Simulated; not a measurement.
# Pb2Mn2Rh4, PBE with spin-orbit coupling: a self-consistent calculation at fixed positions

Program: an electronic-structure code (development build), plane waves with its own PAW datasets. The cell is strained, with displaced atoms. It was generated, and needn't be a real material.

## Input

Lengths are in Å, energies in eV and positions fractional. Keys for the starting density, mixing and convergence are left out.

```yaml
crystal:
  lattice:
    - [-3.123584, 0.029478, 3.197786]
    - [3.050416, 0.044188, 3.124618]
    - [0.01471, 6.375038, 0.073667]
  atoms:
    - { symbol: Pb, position: [0.975146, 0.031792, 0.521716] }
    - { symbol: Pb, position: [0.455231, 0.451535, 0.024157] }
    - { symbol: Mn, position: [0.990812, 0.994568, 0.016296] }
    - { symbol: Mn, position: [0.469066, 0.526604, 0.513096] }
    - { symbol: Rh, position: [0.040887, 0.520649, 0.258771] }
    - { symbol: Rh, position: [0.598336, 0.991434, 0.76381] }
    - { symbol: Rh, position: [0.054222, 0.466508, 0.708824] }
    - { symbol: Rh, position: [0.578118, 0.976496, 0.263945] }
kpoints:
  mp_grid: { grid: [4, 4, 3], shift: [0.0, 0.0, 0.5] }
magnetization:
  noncollinear: true
  spin_orbit: true
scf:
  occupations: { method: fermi_dirac }
hamiltonian:
  pseudopotentials: { kind: paw_fr }
  xc: pbe
basis:
  ecutwfc: 420
```

## Result

- Free energy: -57300.4558 eV per cell, -7162.5570 eV per atom (its zero depends on the PAW datasets)
- Energy extrapolated to zero smearing: -57300.1975 eV per cell
- Valence electrons: 126
- k-points at the start of the run: 26
- Spin: spinor wavefunctions, with every site's spin moment under 0.01 μB

Electrons near each atom are the smooth valence density's integral over a sphere (radii in Å: Pb 1.40, Mn 1.40, Rh 1.40). The spheres may overlap, only waves up to 11 Å⁻¹ are summed, and the values aren't ionic charges.

| Atom | Electrons |
|---|---|
| Pb 1 | 12.82 |
| Pb 2 | 12.43 |
| Mn 3 | 14.58 |
| Mn 4 | 14.72 |
| Rh 5 | 16.51 |
| Rh 6 | 16.58 |
| Rh 7 | 16.65 |
| Rh 8 | 16.49 |

Long-wave Fourier components of the smooth valence density, as its integral over the cell times exp(-iG·r), in electrons:

| h k l | d, Å | Re | Im |
|---|---|---|---|
| 0 0 1 | 6.374 | -4.80 | -0.94 |
| 1 0 0 | 4.469 | 3.40 | 3.40 |
| 0 1 0 | 4.365 | 0.69 | -0.91 |
| 1 0 1 | 3.681 | 1.11 | 0.94 |
| 1 0 -1 | 3.637 | 2.80 | -0.09 |
| 0 1 1 | 3.635 | 14.4 | -0.89 |
| 0 1 -1 | 3.569 | 4.58 | -2.94 |
| 0 0 2 | 3.187 | -6.71 | -8.98 |
| 1 1 0 | 3.160 | -5.56 | 20.9 |
| 1 -1 0 | 3.086 | -2.23 | 27.2 |
| 1 1 1 | 2.858 | 3.28 | 4.98 |
| 1 1 -1 | 2.805 | 0.70 | 3.87 |
| 1 -1 -1 | 2.783 | 8.50 | -8.72 |
| 1 -1 1 | 2.772 | -0.90 | -5.71 |

A later search on this cell and these settings reached a state 312 meV per atom lower, so the state above isn't the ground state.
